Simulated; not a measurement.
# CaAu2ReSi, r2SCAN: a self-consistent calculation at fixed positions

Program: an electronic-structure code (development build), plane waves with its own PAW datasets. The cell is a crystal's, with a point defect. It was generated, and needn't be a real material.

## Input

Lengths are in Å, energies in eV and positions fractional. Keys for the starting density, mixing and convergence are left out.

```yaml
crystal:
  lattice:
    - [-0.078036, 4.33968, -2.0e-05]
    - [4.249805, -0.078036, -0.046547]
    - [2.139866, 2.130845, -5.227831]
  atoms:
    - { symbol: Ca, position: [0.921563, 0.910928, 0.035624] }
    - { symbol: Au, position: [0.761044, 0.252388, 0.515034] }
    - { symbol: Au, position: [0.249853, 0.758602, 0.483889] }
    - { symbol: Re, position: [0.306165, 0.312435, 0.337841] }
    - { symbol: Si, position: [0.617056, 0.703249, 0.649724] }
kpoints:
  mp_grid: { grid: [5, 5, 4], shift: [0.5, 0.5, 0.5] }
magnetization:
  spin_polarized: false
scf:
  occupations: { method: methfessel_paxton, width: 0.0863 }
  lower_state_search: "off"
hamiltonian:
  pseudopotentials: { kind: paw }
  xc: r2scan
basis:
  ecutwfc: 500
```

## Result

- Free energy: -39660.9771 eV per cell, -7932.1954 eV per atom (its zero depends on the PAW datasets)
- Energy extrapolated to zero smearing: -39660.9769 eV per cell
- Valence electrons: 67
- k-points at the start of the run: 50
- Spin: not polarised

Electrons near each atom are the smooth valence density's integral over a sphere (radii in Å: Ca 1.40, Au 1.40, Re 1.40, Si 1.40). The spheres may overlap, only waves up to 11 Å⁻¹ are summed, and the values aren't ionic charges.

| Atom | Electrons |
|---|---|
| Ca 1 | 8.41 |
| Au 2 | 18.78 |
| Au 3 | 18.88 |
| Re 4 | 14.61 |
| Si 5 | 4.36 |

Long-wave Fourier components of the smooth valence density, as its integral over the cell times exp(-iG·r), in electrons:

| h k l | d, Å | Re | Im |
|---|---|---|---|
| 0 0 1 | 5.204 | -32.0 | -10.1 |
| 1 0 1 | 4.005 | -3.94 | 8.28 |
| 1 0 0 | 4.003 | 1.84 | -5.40 |
| 0 1 1 | 3.962 | 1.28 | 9.20 |
| 0 1 0 | 3.903 | 1.71 | -4.24 |
| 1 -1 0 | 3.091 | -8.63 | 0.62 |
| 1 1 1 | 2.981 | -10.4 | 8.08 |
| 0 1 2 | 2.715 | 9.42 | 1.14 |
| 1 0 2 | 2.710 | 17.7 | 1.21 |
| 1 0 -1 | 2.708 | 13.1 | 4.94 |
| 1 -1 -1 | 2.675 | 21.7 | 5.95 |
| 0 1 -1 | 2.659 | 8.72 | 4.56 |
| 1 -1 1 | 2.640 | 21.0 | -7.33 |
| 1 1 2 | 2.604 | 21.4 | -4.69 |

This state isn't known to be the ground state.
